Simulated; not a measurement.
# O4Ba2Zr, r2SCANh: a self-consistent calculation at fixed positions

Program: an electronic-structure code (development build), plane waves with its own PAW datasets. The cell matches entry 1534861 of the Crystallography Open Database, at 1.030 times its volume per atom.

## Input

Lengths are in Å, energies in eV and positions fractional. Keys for the starting density, mixing and convergence are left out.

```yaml
crystal:
  lattice:
    - [0.0, 4.246608, 0.0]
    - [4.246608, 0.0, 0.0]
    - [2.123304, 2.123304, -6.861537]
  atoms:
    - { symbol: O, position: [0.172, 0.172, 0.656] }
    - { symbol: O, position: [0.828, 0.828, 0.344] }
    - { symbol: Ba, position: [0.3524, 0.3524, 0.2952] }
    - { symbol: Ba, position: [0.6476, 0.6476, 0.7048] }
    - { symbol: Zr, position: [0.0, 0.0, 0.0] }
    - { symbol: O, position: [0.5, 0.0, 0.0] }
    - { symbol: O, position: [0.0, 0.5, 0.0] }
kpoints:
  mp_grid: { grid: [3, 3, 2], shift: [0, 0, 0] }
magnetization:
  spin_polarized: false
scf:
  occupations: { method: fermi_dirac }
hamiltonian:
  pseudopotentials: { kind: paw }
  xc: r2scanh
total_charge: -1
basis:
  ecutwfc: 500
```

## Result

The hybrid ran on the mesh above. Its free energy and density were then corrected to a 5×5×3 mesh, by adding the change that an r2SCAN run showed between the two meshes.

- Free energy: -18397.7527 eV per cell, -2628.2504 eV per atom (its zero depends on the PAW datasets)
- Valence electrons: 57
- k-points at the start of the run: 8
- Spin: not polarised

Electrons near each atom are the smooth valence density's integral over a sphere (radii in Å: O 0.95, Ba 1.40, Zr 1.40). The spheres may overlap, only waves up to 11 Å⁻¹ are summed, and the values aren't ionic charges.

| Atom | Electrons |
|---|---|
| O 1 | 5.65 |
| O 2 | 5.65 |
| Ba 3 | 7.46 |
| Ba 4 | 7.46 |
| Zr 5 | 10.30 |
| O 6 | 5.77 |
| O 7 | 5.77 |

Long-wave Fourier components of the smooth valence density, as its integral over the cell times exp(-iG·r), in electrons:

| h k l | d, Å | Re | Im |
|---|---|---|---|
| 0 0 1 | 6.862 | 10.8 | 0.00 |
| 0 1 0 | 4.057 | 6.40 | 0.00 |
| 0 1 1 | 4.057 | 6.40 | 0.00 |
| 1 0 0 | 4.057 | 6.40 | 0.00 |
| 1 0 1 | 4.057 | 6.40 | 0.00 |
| 0 0 2 | 3.431 | 5.61 | 0.00 |
| 0 1 2 | 3.112 | 3.60 | 0.00 |
| 0 1 -1 | 3.112 | 3.60 | 0.00 |
| 1 0 2 | 3.112 | 3.60 | 0.00 |
| 1 0 -1 | 3.112 | 3.60 | 0.00 |
| 1 1 1 | 3.003 | 12.8 | 0.00 |
| 1 -1 0 | 3.003 | 12.8 | 0.00 |
| 1 1 0 | 2.751 | -9.76 | 0.00 |
| 1 1 2 | 2.751 | -9.76 | 0.00 |

This state isn't known to be the ground state.
